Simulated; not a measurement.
# Al6Ni3OsLa2, a composed functional: a self-consistent calculation at fixed positions

Program: an electronic-structure code (development build), plane waves with its own PAW datasets. The cell is a crystal's, with a point defect. It was generated, and needn't be a real material.

## Input

Lengths are in Å, energies in eV and positions fractional. Keys for the starting density, mixing and convergence are left out.

```yaml
crystal:
  lattice:
    - [5.016494, 3.860614, 0.000539]
    - [5.008852, -3.85069, 0.005002]
    - [-0.002798, 0.002927, -5.061943]
  atoms:
    - { symbol: Al, position: [0.474048, 0.912949, 0.737847] }
    - { symbol: Al, position: [0.518919, 0.095101, 0.253871] }
    - { symbol: Al, position: [0.912851, 0.467722, 0.226928] }
    - { symbol: Al, position: [0.086437, 0.524191, 0.7515] }
    - { symbol: Ni, position: [0.206031, 0.19037, 0.021105] }
    - { symbol: Os, position: [0.80646, 0.799989, 0.506271] }
    - { symbol: Ni, position: [0.793937, 0.80957, 0.000627] }
    - { symbol: Ni, position: [0.221379, 0.204428, 0.535511] }
    - { symbol: Al, position: [0.042732, 0.922907, 0.725707] }
    - { symbol: Al, position: [0.941875, 0.065943, 0.250945] }
    - { symbol: La, position: [0.659449, 0.331989, 0.758993] }
    - { symbol: La, position: [0.349155, 0.665724, 0.240648] }
kpoints:
  mp_grid: { grid: [3, 3, 4], shift: [0.0, 0.5, 0.5] }
magnetization:
  spin_polarized: false
scf:
  occupations: { method: fermi_dirac }
  lower_state_search: "off"
hamiltonian:
  pseudopotentials: { kind: paw }
  xc: { exchange: { slater: 0.61, rpbe: 0.39 }, correlation: pbe }
basis:
  ecutwfc: 420
```

## Result

- Free energy: -43837.7218 eV per cell, -3653.1435 eV per atom (its zero depends on the PAW datasets)
- Energy extrapolated to zero smearing: -43837.6146 eV per cell
- Valence electrons: 110
- k-points at the start of the run: 18
- Spin: not polarised

Electrons near each atom are the smooth valence density's integral over a sphere (radii in Å: Al 1.40, Ni 1.38, Os 1.40, La 1.40). The spheres may overlap, only waves up to 11 Å⁻¹ are summed, and the values aren't ionic charges.

| Atom | Electrons |
|---|---|
| Al 1 | 2.64 |
| Al 2 | 2.58 |
| Al 3 | 2.49 |
| Al 4 | 2.58 |
| Ni 5 | 18.01 |
| Os 6 | 15.40 |
| Ni 7 | 18.15 |
| Ni 8 | 18.00 |
| Al 9 | 2.99 |
| Al 10 | 2.67 |
| La 11 | 8.28 |
| La 12 | 8.26 |

Long-wave Fourier components of the smooth valence density, as its integral over the cell times exp(-iG·r), in electrons:

| h k l | d, Å | Re | Im |
|---|---|---|---|
| 1 0 0 | 6.118 | 11.0 | -3.04 |
| 0 1 0 | 6.106 | 16.1 | -2.94 |
| 0 0 1 | 5.062 | 4.04 | 1.90 |
| 1 1 0 | 5.013 | -37.5 | 0.76 |
| 1 0 1 | 3.901 | -5.02 | 4.61 |
| 0 1 -1 | 3.900 | -5.77 | 2.92 |
| 1 0 -1 | 3.900 | 7.70 | 3.61 |
| 0 1 1 | 3.894 | 10.9 | 3.65 |
| 1 -1 0 | 3.856 | 48.8 | -1.95 |
| 1 1 -1 | 3.564 | -0.69 | 1.46 |
| 1 1 1 | 3.560 | -2.70 | -1.97 |
| 1 -1 1 | 3.069 | 11.7 | 3.16 |
| 2 1 0 | 3.068 | -41.7 | 6.62 |
| 1 -1 -1 | 3.066 | -3.13 | 0.59 |

This state isn't known to be the ground state.
